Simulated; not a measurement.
# Rh4O2, r2SCAN with spin-orbit coupling: a self-consistent calculation at fixed positions

Program: an electronic-structure code (development build), plane waves with its own PAW datasets. The cell is a known structure type with other elements put in, at an estimated volume. It was generated, and needn't be a real material.

## Input

Lengths are in Å, energies in eV and positions fractional. Keys for the starting density, mixing and convergence are left out.

```yaml
crystal:
  lattice:
    - [0.0, 3.203806, 3.203806]
    - [3.203806, 0.0, 3.203806]
    - [3.203806, 3.203806, 0.0]
  atoms:
    - { symbol: Rh, position: [0.625, 0.625, 0.625] }
    - { symbol: Rh, position: [0.125, 0.625, 0.625] }
    - { symbol: Rh, position: [0.625, 0.625, 0.125] }
    - { symbol: Rh, position: [0.625, 0.125, 0.625] }
    - { symbol: O, position: [0.0, 0.0, 0.0] }
    - { symbol: O, position: [0.25, 0.25, 0.25] }
kpoints:
  mp_grid: { grid: [5, 5, 5], shift: [0.0, 0.0, 0.0] }
magnetization:
  noncollinear: true
  spin_orbit: true
scf:
  occupations: { method: gaussian, width: 0.0166 }
hamiltonian:
  pseudopotentials: { kind: paw_fr }
  xc: r2scan
basis:
  ecutwfc: 500
```

## Result

- Free energy: -26752.7888 eV per cell, -4458.7981 eV per atom (its zero depends on the PAW datasets)
- Energy extrapolated to zero smearing: -26752.7873 eV per cell
- Valence electrons: 80
- k-points at the start of the run: 10
- Spin: spinor wavefunctions, with every site's spin moment under 0.01 μB

Electrons near each atom are the smooth valence density's integral over a sphere (radii in Å: Rh 1.40, O 0.95). The spheres may overlap, only waves up to 11 Å⁻¹ are summed, and the values aren't ionic charges.

| Atom | Electrons |
|---|---|
| Rh 1 | 17.38 |
| Rh 2 | 17.38 |
| Rh 3 | 17.38 |
| Rh 4 | 17.38 |
| O 5 | 5.42 |
| O 6 | 5.42 |

Long-wave Fourier components of the smooth valence density, as its integral over the cell times exp(-iG·r), in electrons:

| h k l | d, Å | Re | Im |
|---|---|---|---|
| 1 1 1 | 3.699 | -12.5 | -12.5 |
| 0 0 1 | 3.699 | -12.5 | 12.5 |
| 0 1 0 | 3.699 | -12.5 | 12.5 |
| 1 0 0 | 3.699 | -12.5 | 12.5 |
| 0 1 -1 | 2.265 | 6.98 | 0.00 |
| 1 0 -1 | 2.265 | 6.98 | 0.00 |
| 1 1 2 | 2.265 | 6.98 | 0.00 |
| 1 2 1 | 2.265 | 6.98 | 0.00 |
| 1 -1 0 | 2.265 | 6.98 | 0.00 |
| 2 1 1 | 2.265 | 6.98 | 0.00 |
| 0 1 2 | 1.932 | 11.8 | 11.8 |
| 0 2 1 | 1.932 | 11.8 | 11.8 |
| 1 0 2 | 1.932 | 11.8 | 11.8 |
| 1 1 -1 | 1.932 | 11.8 | -11.8 |

This state isn't known to be the ground state.
